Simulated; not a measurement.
# C4O4, a composed functional: a self-consistent calculation at fixed positions

Program: an electronic-structure code (development build), plane waves with its own PAW datasets. The cell is strained, with displaced atoms. It was generated, and needn't be a real material.

## Input

Lengths are in Å, energies in eV and positions fractional. Keys for the starting density, mixing and convergence are left out.

```yaml
crystal:
  lattice:
    - [5.53633693, -0.07397191, -0.03232167]
    - [-0.07397191, 5.62482723, 0.06463274]
    - [-0.03232167, 0.06463274, 5.5615184]
  atoms:
    - { symbol: C, position: [0.97348036, 0.95067298, 0.94536633] }
    - { symbol: C, position: [0.53535219, 0.05390151, 0.46223912] }
    - { symbol: C, position: [0.47294963, 0.53148438, 0.04153997] }
    - { symbol: C, position: [0.03256239, 0.46583289, 0.54188137] }
    - { symbol: O, position: [0.07363287, 0.05843002, 0.06536703] }
    - { symbol: O, position: [0.43699581, 0.90593846, 0.5653943] }
    - { symbol: O, position: [0.56941427, 0.43424248, 0.94434487] }
    - { symbol: O, position: [0.93270669, 0.5469127, 0.43273493] }
kpoints:
  mp_grid: { grid: [3, 3, 3], shift: [0.0, 0.5, 0.0] }
magnetization:
  spin_polarized: false
scf:
  occupations: { method: gaussian, width: 0.0129 }
  lower_state_search: "off"
hamiltonian:
  pseudopotentials: { kind: paw }
  xc: { exchange: { rpbe: 0.39, slater: 0.61 }, correlation: pbe }
basis:
  ecutwfc: 420
```

## Result

- Free energy: -3180.8132 eV per cell, -397.6017 eV per atom (its zero depends on the PAW datasets)
- Energy extrapolated to zero smearing: -3180.8132 eV per cell
- Valence electrons: 40
- k-points at the start of the run: 14
- Spin: not polarised

Electrons near each atom are the smooth valence density's integral over a sphere (radii in Å: C 1.06, O 0.95). The spheres may overlap, only waves up to 11 Å⁻¹ are summed, and the values aren't ionic charges.

| Atom | Electrons |
|---|---|
| C 1 | 5.18 |
| C 2 | 4.72 |
| C 3 | 5.82 |
| C 4 | 5.95 |
| O 5 | 6.14 |
| O 6 | 5.98 |
| O 7 | 6.37 |
| O 8 | 6.43 |

Long-wave Fourier components of the smooth valence density, as its integral over the cell times exp(-iG·r), in electrons:

| h k l | d, Å | Re | Im |
|---|---|---|---|
| 0 1 0 | 5.622 | -0.92 | 0.35 |
| 0 0 1 | 5.560 | 0.05 | 0.01 |
| 1 0 0 | 5.535 | -0.10 | -0.02 |
| 0 1 1 | 3.999 | -0.25 | -3.89 |
| 1 -1 0 | 3.997 | -0.32 | -4.85 |
| 1 0 -1 | 3.945 | -0.24 | 3.54 |
| 0 1 -1 | 3.909 | 1.23 | -4.81 |
| 1 0 1 | 3.901 | -0.24 | -3.98 |
| 1 1 0 | 3.893 | 0.80 | -5.70 |
| 1 -1 -1 | 3.284 | 23.5 | -0.93 |
| 1 -1 1 | 3.209 | 22.0 | -2.70 |
| 1 1 1 | 3.201 | 21.5 | 1.52 |
| 1 1 -1 | 3.177 | 21.7 | -0.36 |
| 0 2 0 | 2.811 | 17.7 | 1.79 |

This state isn't known to be the ground state.
